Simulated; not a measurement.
# Pd4Ce2Sn4, PBE: a self-consistent calculation at fixed positions

Program: an electronic-structure code (development build), plane waves with its own PAW datasets. The cell is a known structure type with other elements put in, at an estimated volume. It was generated, and needn't be a real material.

## Input

Lengths are in Å, energies in eV and positions fractional. Keys for the starting density, mixing and convergence are left out.

```yaml
crystal:
  lattice:
    - [4.483769, 0.0, 0.0]
    - [0.0, 4.483769, 0.0]
    - [0.0, 0.0, 10.009997]
  atoms:
    - { symbol: Pd, position: [0.0, 0.5, 0.6391] }
    - { symbol: Pd, position: [0.5, 0.0, 0.3609] }
    - { symbol: Ce, position: [0.0, 0.5, 0.2434] }
    - { symbol: Ce, position: [0.5, 0.0, 0.7566] }
    - { symbol: Sn, position: [0.0, 0.0, 0.5] }
    - { symbol: Sn, position: [0.5, 0.5, 0.5] }
    - { symbol: Pd, position: [0.0, 0.0, 0.0] }
    - { symbol: Pd, position: [0.5, 0.5, 0.0] }
    - { symbol: Sn, position: [0.0, 0.5, 0.894] }
    - { symbol: Sn, position: [0.5, 0.0, 0.106] }
kpoints:
  mp_grid: { grid: [4, 4, 2], shift: [0.5, 0.5, 0.5] }
magnetization:
  spin_polarized: false
scf:
  occupations: { method: fermi_dirac, width: 0.0254 }
  lower_state_search: "off"
hamiltonian:
  pseudopotentials: { kind: paw }
  xc: pbe
basis:
  ecutwfc: 420
```

## Result

- Free energy: -65144.7307 eV per cell, -6514.4731 eV per atom (its zero depends on the PAW datasets)
- Energy extrapolated to zero smearing: -65144.7152 eV per cell
- Valence electrons: 152
- k-points at the start of the run: 3
- Spin: not polarised

Electrons near each atom are the smooth valence density's integral over a sphere (radii in Å: Pd 1.40, Ce 1.40, Sn 1.40). The spheres may overlap, only waves up to 11 Å⁻¹ are summed, and the values aren't ionic charges.

| Atom | Electrons |
|---|---|
| Pd 1 | 17.57 |
| Pd 2 | 17.57 |
| Ce 3 | 9.28 |
| Ce 4 | 9.28 |
| Sn 5 | 12.49 |
| Sn 6 | 12.49 |
| Pd 7 | 17.74 |
| Pd 8 | 17.74 |
| Sn 9 | 12.78 |
| Sn 10 | 12.78 |

Long-wave Fourier components of the smooth valence density, as its integral over the cell times exp(-iG·r), in electrons:

| h k l | d, Å | Re | Im |
|---|---|---|---|
| 0 0 1 | 10.010 | 7.66 | 0.00 |
| 0 0 2 | 5.005 | 36.4 | 0.00 |
| 0 1 1 | 4.092 | 0.00 | -20.5 |
| 0 1 -1 | 4.092 | 0.00 | 20.5 |
| 1 0 1 | 4.092 | 0.00 | 20.5 |
| 1 0 -1 | 4.092 | 0.00 | -20.5 |
| 0 1 2 | 3.340 | 0.00 | 8.44 |
| 0 1 -2 | 3.340 | 0.00 | -8.44 |
| 1 0 2 | 3.340 | 0.00 | -8.44 |
| 1 0 -2 | 3.340 | 0.00 | 8.44 |
| 0 0 3 | 3.337 | 20.6 | 0.00 |
| 1 1 0 | 3.171 | -9.76 | 0.00 |
| 1 -1 0 | 3.171 | -9.76 | 0.00 |
| 1 1 1 | 3.022 | 8.80 | 0.00 |

This state isn't known to be the ground state.
